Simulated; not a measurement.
# O9BaNb2Bi2, a composed functional: a self-consistent calculation at fixed positions

Program: an electronic-structure code (development build), plane waves with its own PAW datasets. The cell is a known structure type with other elements put in, at an estimated volume. It was generated, and needn't be a real material.

## Input

Lengths are in Å, energies in eV and positions fractional. Keys for the starting density, mixing and convergence are left out.

```yaml
crystal:
  lattice:
    - [0.0, 3.901241, 0.0]
    - [3.901241, 0.0, 0.0]
    - [1.95062, 1.95062, -12.711]
  atoms:
    - { symbol: O, position: [0.34032, 0.34032, 0.31936] }
    - { symbol: O, position: [0.65968, 0.65968, 0.68064] }
    - { symbol: Ba, position: [0.0, 0.0, 0.0] }
    - { symbol: Nb, position: [0.412, 0.412, 0.176] }
    - { symbol: Nb, position: [0.588, 0.588, 0.824] }
    - { symbol: O, position: [0.5, 0.5, 0.0] }
    - { symbol: O, position: [0.75, 0.25, 0.5] }
    - { symbol: O, position: [0.25, 0.75, 0.5] }
    - { symbol: O, position: [0.92127, 0.42127, 0.15746] }
    - { symbol: O, position: [0.42127, 0.92127, 0.15746] }
    - { symbol: O, position: [0.07873, 0.57873, 0.84254] }
    - { symbol: O, position: [0.57873, 0.07873, 0.84254] }
    - { symbol: Bi, position: [0.20187, 0.20187, 0.59626] }
    - { symbol: Bi, position: [0.79813, 0.79813, 0.40374] }
kpoints:
  mp_grid: { grid: [5, 5, 2], shift: [0.5, 0.5, 0.5] }
magnetization:
  spin_polarized: false
scf:
  occupations: { method: fermi_dirac }
  lower_state_search: "off"
hamiltonian:
  pseudopotentials: { kind: paw }
  xc: { exchange: r2scan, correlation: pbesol }
total_charge: 1
basis:
  ecutwfc: 500
```

## Result

- Free energy: -45117.8919 eV per cell, -3222.7066 eV per atom (its zero depends on the PAW datasets)
- Energy extrapolated to zero smearing: -45117.7994 eV per cell
- Valence electrons: 119
- k-points at the start of the run: 15
- Spin: not polarised

Electrons near each atom are the smooth valence density's integral over a sphere (radii in Å: O 0.95, Ba 1.40, Nb 1.40, Bi 1.40). The spheres may overlap, only waves up to 11 Å⁻¹ are summed, and the values aren't ionic charges.

| Atom | Electrons |
|---|---|
| O 1 | 5.71 |
| O 2 | 5.71 |
| Ba 3 | 7.43 |
| Nb 4 | 12.15 |
| Nb 5 | 12.15 |
| O 6 | 5.66 |
| O 7 | 5.70 |
| O 8 | 5.70 |
| O 9 | 5.81 |
| O 10 | 5.81 |
| O 11 | 5.81 |
| O 12 | 5.81 |
| Bi 13 | 12.47 |
| Bi 14 | 12.47 |

Long-wave Fourier components of the smooth valence density, as its integral over the cell times exp(-iG·r), in electrons:

| h k l | d, Å | Re | Im |
|---|---|---|---|
| 0 0 1 | 12.711 | -0.98 | 0.00 |
| 0 0 2 | 6.356 | 4.19 | 0.00 |
| 0 0 3 | 4.237 | -22.5 | 0.00 |
| 0 1 0 | 3.856 | -13.8 | 0.00 |
| 0 1 1 | 3.856 | -13.8 | 0.00 |
| 1 0 0 | 3.856 | -13.8 | 0.00 |
| 1 0 1 | 3.856 | -13.8 | 0.00 |
| 0 1 2 | 3.544 | -3.56 | 0.00 |
| 0 1 -1 | 3.544 | -3.56 | 0.00 |
| 1 0 2 | 3.544 | -3.56 | 0.00 |
| 1 0 -1 | 3.544 | -3.56 | 0.00 |
| 0 0 4 | 3.178 | -13.0 | 0.00 |
| 0 1 3 | 3.095 | 25.0 | 0.00 |
| 0 1 -2 | 3.095 | 25.0 | 0.00 |

This state isn't known to be the ground state.
